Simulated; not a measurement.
# Rb2NaCrGa6, PBE: a self-consistent calculation at fixed positions

Program: an electronic-structure code (development build), plane waves with its own PAW datasets. The cell is a known structure type with other elements put in, at an estimated volume. It was generated, and needn't be a real material.

## Input

Lengths are in Å, energies in eV and positions fractional. Keys for the starting density, mixing and convergence are left out.

```yaml
crystal:
  lattice:
    - [0.0, 4.482857, 4.482857]
    - [4.482857, 0.0, 4.482857]
    - [4.482857, 4.482857, 0.0]
  atoms:
    - { symbol: Rb, position: [0.25, 0.25, 0.25] }
    - { symbol: Rb, position: [0.75, 0.75, 0.75] }
    - { symbol: Na, position: [0.5, 0.5, 0.5] }
    - { symbol: Cr, position: [0.0, 0.0, 0.0] }
    - { symbol: Ga, position: [0.77, 0.23, 0.23] }
    - { symbol: Ga, position: [0.23, 0.77, 0.23] }
    - { symbol: Ga, position: [0.23, 0.77, 0.77] }
    - { symbol: Ga, position: [0.77, 0.23, 0.77] }
    - { symbol: Ga, position: [0.23, 0.23, 0.77] }
    - { symbol: Ga, position: [0.77, 0.77, 0.23] }
kpoints:
  mp_grid: { grid: [4, 4, 4], shift: [0.0, 0.0, 0.0] }
magnetization:
  spin_polarized: false
scf:
  occupations: { method: fermi_dirac, width: 0.0497 }
  lower_state_search: "off"
hamiltonian:
  pseudopotentials: { kind: paw }
  xc: pbe
basis:
  ecutwfc: 420
```

## Result

- Free energy: -34086.7407 eV per cell, -3408.6741 eV per atom (its zero depends on the PAW datasets)
- Energy extrapolated to zero smearing: -34086.7203 eV per cell
- Valence electrons: 119
- k-points at the start of the run: 8
- Spin: not polarised

Electrons near each atom are the smooth valence density's integral over a sphere (radii in Å: Rb 1.40, Na 1.40, Cr 1.40, Ga 1.40). The spheres may overlap, only waves up to 11 Å⁻¹ are summed, and the values aren't ionic charges.

| Atom | Electrons |
|---|---|
| Rb 1 | 7.73 |
| Rb 2 | 7.73 |
| Na 3 | 9.17 |
| Cr 4 | 15.50 |
| Ga 5 | 12.33 |
| Ga 6 | 12.33 |
| Ga 7 | 12.33 |
| Ga 8 | 12.33 |
| Ga 9 | 12.33 |
| Ga 10 | 12.33 |

Long-wave Fourier components of the smooth valence density, as its integral over the cell times exp(-iG·r), in electrons:

| h k l | d, Å | Re | Im |
|---|---|---|---|
| 0 0 1 | 5.176 | 12.7 | 0.00 |
| 0 1 0 | 5.176 | 12.7 | 0.00 |
| 1 0 0 | 5.176 | 12.7 | 0.00 |
| 1 1 1 | 5.176 | 12.7 | 0.00 |
| 0 1 1 | 4.483 | 29.5 | 0.00 |
| 1 0 1 | 4.483 | 29.5 | 0.00 |
| 1 1 0 | 4.483 | 29.5 | 0.00 |
| 1 2 1 | 3.170 | 8.18 | 0.00 |
| 2 1 1 | 3.170 | 8.18 | 0.00 |
| 0 1 -1 | 3.170 | 8.18 | 0.00 |
| 1 0 -1 | 3.170 | 8.18 | 0.00 |
| 1 1 2 | 3.170 | 8.18 | 0.00 |
| 1 -1 0 | 3.170 | 8.18 | 0.00 |
| 1 1 -1 | 2.703 | 0.47 | 0.00 |

This state isn't known to be the ground state.
